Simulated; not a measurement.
# S2NaCr, a composed functional: a self-consistent calculation at fixed positions

Program: an electronic-structure code (development build), plane waves with its own PAW datasets. The cell matches entry 1539842 of the Crystallography Open Database, at 1.029 times its volume per atom.

## Input

Lengths are in Å, energies in eV and positions fractional. Keys for the starting density, mixing and convergence are left out.

```yaml
crystal:
  lattice:
    - [3.5436, 0.0, 0.0]
    - [-1.7718, 3.068849, 0.0]
    - [-1.7718, 1.02295, 6.585776]
  atoms:
    - { symbol: S, position: [0.264, 0.736, 0.792], spin: 0.0 }
    - { symbol: S, position: [0.736, 0.264, 0.208], spin: 0.0 }
    - { symbol: Na, position: [0.5, 0.5, 0.5], spin: 0.0 }
    - { symbol: Cr, position: [0.0, 0.0, 0.0], spin: 3.0 }
kpoints:
  mp_grid: { grid: [4, 4, 2], shift: [0, 0, 0] }
magnetization:
  spin_polarized: true
scf:
  occupations: { method: methfessel_paxton, width: 0.1191 }
hamiltonian:
  pseudopotentials: { kind: paw }
  xc:
    exchange: pbe
    correlation: pbe
    exx: { coeff: 0.246, omega: 0.301 }
basis:
  ecutwfc: 420
```

## Result

The hybrid ran on the mesh above. Its free energy and density were then corrected to a 6×6×3 mesh, by adding the change that a PBE run showed between the two meshes.

- Free energy: -6673.0398 eV per cell, -1668.2599 eV per atom (its zero depends on the PAW datasets)
- Valence electrons: 35
- k-points at the start of the run: 14
- Spin: collinear
- Total spin moment of the cell: about 3.0 μB

Electrons near each atom are the smooth valence density's integral over a sphere (radii in Å: S 1.32, Na 1.40, Cr 1.40). The spheres may overlap, only waves up to 11 Å⁻¹ are summed, and the values aren't ionic charges. The spin moments are the program's own, from other spheres that don't overlap.

| Atom | Electrons | Spin moment, μB |
|---|---|---|
| S 1 | 5.44 | -0.09 |
| S 2 | 5.44 | -0.09 |
| Na 3 | 8.33 | 0.00 |
| Cr 4 | 13.19 | 2.91 |

Long-wave Fourier components of the smooth valence density, as its integral over the cell times exp(-iG·r), in electrons:

| h k l | d, Å | Re | Im |
|---|---|---|---|
| 0 0 1 | 6.586 | 7.07 | 0.00 |
| 0 0 2 | 3.293 | 11.4 | 0.00 |
| 0 1 0 | 3.033 | 2.20 | 0.00 |
| 1 0 0 | 3.033 | 2.20 | 0.00 |
| 1 -1 -1 | 3.033 | 2.20 | 0.00 |
| 0 1 1 | 2.931 | 10.7 | 0.00 |
| 1 0 -1 | 2.931 | 10.7 | 0.00 |
| 1 -1 0 | 2.931 | 10.7 | 0.00 |
| 0 1 -1 | 2.607 | 18.4 | 0.00 |
| 1 0 1 | 2.607 | 18.4 | 0.00 |
| 1 -1 -2 | 2.607 | 18.4 | 0.00 |
| 0 1 2 | 2.424 | 0.51 | 0.00 |
| 1 0 -2 | 2.424 | 0.51 | 0.00 |
| 1 -1 1 | 2.424 | 0.51 | 0.00 |

This state isn't known to be the ground state.
